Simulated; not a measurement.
# Cu4La4Mg2, PBEsol: a self-consistent calculation at fixed positions

Program: an electronic-structure code (development build), plane waves with its own PAW datasets. The cell is strained, with displaced atoms. It was generated, and needn't be a real material.

## Input

Lengths are in Å, energies in eV and positions fractional. Keys for the starting density, mixing and convergence are left out.

```yaml
crystal:
  lattice:
    - [7.852053, -0.102221, 0.184382]
    - [-0.102221, 7.913509, -0.150464]
    - [0.092253, -0.075282, 4.020433]
  atoms:
    - { symbol: Cu, position: [0.384053, 0.885711, 0.00085] }
    - { symbol: Cu, position: [0.122265, 0.373048, 0.024025] }
    - { symbol: Cu, position: [0.627092, 0.104732, 0.98359] }
    - { symbol: Cu, position: [0.878858, 0.620628, 0.982136] }
    - { symbol: La, position: [0.172724, 0.672849, 0.48474] }
    - { symbol: La, position: [0.31854, 0.163672, 0.488593] }
    - { symbol: La, position: [0.82417, 0.312295, 0.499935] }
    - { symbol: La, position: [0.659248, 0.823819, 0.512956] }
    - { symbol: Mg, position: [0.005609, 0.00239, 0.017268] }
    - { symbol: Mg, position: [0.48606, 0.512223, 0.0543] }
kpoints:
  mp_grid: { grid: [3, 3, 5], shift: [0.5, 0.0, 0.0] }
magnetization:
  spin_polarized: false
scf:
  occupations: { method: fermi_dirac, width: 0.105 }
  lower_state_search: "off"
hamiltonian:
  pseudopotentials: { kind: paw }
  xc: pbesol
basis:
  ecutwfc: 420
```

## Result

- Free energy: -54825.4942 eV per cell, -5482.5494 eV per atom (its zero depends on the PAW datasets)
- Energy extrapolated to zero smearing: -54825.3198 eV per cell
- Valence electrons: 140
- k-points at the start of the run: 23
- Spin: not polarised

Electrons near each atom are the smooth valence density's integral over a sphere (radii in Å: Cu 1.40, La 1.40, Mg 1.40). The spheres may overlap, only waves up to 11 Å⁻¹ are summed, and the values aren't ionic charges.

| Atom | Electrons |
|---|---|
| Cu 1 | 18.54 |
| Cu 2 | 18.42 |
| Cu 3 | 18.51 |
| Cu 4 | 18.38 |
| La 5 | 8.23 |
| La 6 | 8.22 |
| La 7 | 8.21 |
| La 8 | 8.24 |
| Mg 9 | 8.89 |
| Mg 10 | 8.89 |

Long-wave Fourier components of the smooth valence density, as its integral over the cell times exp(-iG·r), in electrons:

| h k l | d, Å | Re | Im |
|---|---|---|---|
| 0 1 0 | 7.907 | 3.30 | 0.90 |
| 1 0 0 | 7.844 | -0.36 | -0.87 |
| 1 -1 0 | 5.639 | -25.6 | 4.44 |
| 1 1 0 | 5.502 | -27.5 | -2.07 |
| 0 0 1 | 4.015 | 56.3 | -3.11 |
| 0 2 0 | 3.954 | 8.82 | -2.27 |
| 2 0 0 | 3.922 | 5.51 | -0.29 |
| 1 0 1 | 3.642 | -5.03 | 0.02 |
| 0 1 -1 | 3.635 | 3.78 | -2.71 |
| 1 -2 0 | 3.566 | -32.2 | 1.06 |
| 2 -1 0 | 3.549 | 26.7 | -5.88 |
| 0 1 1 | 3.528 | -0.10 | 4.38 |
| 1 0 -1 | 3.510 | 5.91 | 0.16 |
| 1 2 0 | 3.496 | 24.0 | -0.53 |

This state isn't known to be the ground state.
